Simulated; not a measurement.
# AsSn, r2SCANh: a self-consistent calculation at fixed positions

Program: an electronic-structure code (development build), plane waves with its own PAW datasets. The cell is a known structure type with other elements put in, then strained and with its atoms displaced. It was generated, and needn't be a real material.

## Input

Lengths are in Å, energies in eV and positions fractional. Keys for the starting density, mixing and convergence are left out.

```yaml
crystal:
  lattice:
    - [-0.004911, 3.996602, 0.00037]
    - [3.999005, -0.004911, 0.001991]
    - [1.995484, 1.995555, -3.13471]
  atoms:
    - { symbol: As, position: [0.407142, 0.422726, 0.126139] }
    - { symbol: Sn, position: [0.98128, 0.034154, 0.995668] }
kpoints:
  mp_grid: { grid: [3, 3, 4], shift: [0, 0, 0] }
magnetization:
  spin_polarized: false
scf:
  occupations: { method: fermi_dirac }
hamiltonian:
  pseudopotentials: { kind: paw }
  xc: r2scanh
basis:
  ecutwfc: 500
```

## Result

The hybrid ran on the mesh above. Its free energy and density were then corrected to a 5×5×6 mesh, by adding the change that an r2SCAN run showed between the two meshes.

- Free energy: -10902.8391 eV per cell, -5451.4195 eV per atom (its zero depends on the PAW datasets)
- Valence electrons: 29
- k-points at the start of the run: 19
- Spin: not polarised

Electrons near each atom are the smooth valence density's integral over a sphere (radii in Å: As 1.40, Sn 1.40). The spheres may overlap, only waves up to 11 Å⁻¹ are summed, and the values aren't ionic charges.

| Atom | Electrons |
|---|---|
| As 1 | 14.06 |
| Sn 2 | 12.16 |

Long-wave Fourier components of the smooth valence density, as its integral over the cell times exp(-iG·r), in electrons:

| h k l | d, Å | Re | Im |
|---|---|---|---|
| 0 1 0 | 3.373 | -0.85 | -6.92 |
| 1 0 0 | 3.371 | -0.19 | -4.91 |
| 0 1 1 | 3.370 | -1.58 | 1.62 |
| 1 0 1 | 3.370 | -1.78 | 3.53 |
| 0 0 1 | 3.136 | 15.7 | -7.18 |
| 1 -1 0 | 2.830 | 16.9 | 3.45 |
| 1 1 1 | 2.823 | 17.0 | 2.11 |
| 1 -1 1 | 2.102 | 11.0 | -2.81 |
| 1 -1 -1 | 2.100 | 10.0 | 7.47 |
| 1 1 0 | 2.099 | 9.14 | 6.00 |
| 1 1 2 | 2.097 | 12.0 | -3.91 |
| 0 2 1 | 2.000 | 11.8 | -0.80 |
| 2 0 1 | 1.998 | 11.6 | 3.94 |
| 0 1 -1 | 1.853 | 2.68 | -7.38 |

This state isn't known to be the ground state.
